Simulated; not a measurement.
# TlCoF4, HSE06: a self-consistent calculation at fixed positions

Program: an electronic-structure code (development build), plane waves with its own PAW datasets. The cell is a known structure type with other elements put in, at an estimated volume. It was generated, and needn't be a real material.

## Input

Lengths are in Å, energies in eV and positions fractional. Keys for the starting density, mixing and convergence are left out.

```yaml
crystal:
  lattice:
    - [3.64026253, 0.0, 0.0]
    - [0.0, 3.64026253, 0.0]
    - [0.0, 0.0, 6.4053582]
  atoms:
    - { symbol: Tl, position: [0.5, 0.5, 0.5], spin: 0.0 }
    - { symbol: Co, position: [0.0, 0.0, 0.0], spin: 3.0 }
    - { symbol: F, position: [0.5, 0.0, 0.0], spin: 0.0 }
    - { symbol: F, position: [0.0, 0.5, 0.0], spin: 0.0 }
    - { symbol: F, position: [0.0, 0.0, 0.2728], spin: 0.0 }
    - { symbol: F, position: [0.0, 0.0, 0.7272], spin: 0.0 }
kpoints:
  mp_grid: { grid: [5, 5, 3], shift: [0, 0, 0] }
magnetization:
  spin_polarized: true
scf:
  occupations: { method: fermi_dirac, width: 0.0113 }
hamiltonian:
  pseudopotentials: { kind: paw }
  xc: hse06
total_charge: 1
basis:
  ecutwfc: 420
```

## Result

- Free energy: -19809.0391 eV per cell, -3301.5065 eV per atom (its zero depends on the PAW datasets)
- Energy extrapolated to zero smearing: -19809.0390 eV per cell
- Valence electrons: 57
- k-points at the start of the run: 12
- Spin: collinear
- Total spin moment of the cell: about 3.0 μB

Electrons near each atom are the smooth valence density's integral over a sphere (radii in Å: Tl 1.40, Co 1.39, F 0.96). The spheres may overlap, only waves up to 11 Å⁻¹ are summed, and the values aren't ionic charges. The spin moments are the program's own, from other spheres that don't overlap.

| Atom | Electrons | Spin moment, μB |
|---|---|---|
| Tl 1 | 10.91 | -0.13 |
| Co 2 | 18.40 | 2.70 |
| F 3 | 6.78 | 0.03 |
| F 4 | 6.78 | 0.03 |
| F 5 | 6.70 | 0.08 |
| F 6 | 6.70 | 0.08 |

Long-wave Fourier components of the smooth valence density, as its integral over the cell times exp(-iG·r), in electrons:

| h k l | d, Å | Re | Im |
|---|---|---|---|
| 0 0 1 | 6.405 | 15.9 | 0.00 |
| 0 1 0 | 3.640 | 16.8 | 0.00 |
| 1 0 0 | 3.640 | 16.8 | 0.00 |
| 0 0 2 | 3.203 | 20.3 | 0.00 |
| 0 1 1 | 3.165 | 18.1 | 0.00 |
| 0 1 -1 | 3.165 | 18.1 | 0.00 |
| 1 0 1 | 3.165 | 18.1 | 0.00 |
| 1 0 -1 | 3.165 | 18.1 | 0.00 |
| 1 1 0 | 2.574 | 16.9 | 0.00 |
| 1 -1 0 | 2.574 | 16.9 | 0.00 |
| 0 1 2 | 2.405 | -3.69 | 0.00 |
| 0 1 -2 | 2.405 | -3.69 | 0.00 |
| 1 0 2 | 2.405 | -3.69 | 0.00 |
| 1 0 -2 | 2.405 | -3.69 | 0.00 |

This state isn't known to be the ground state. A hybrid can settle in a wrong state on a partly filled d or f shell, so these values are doubtful.
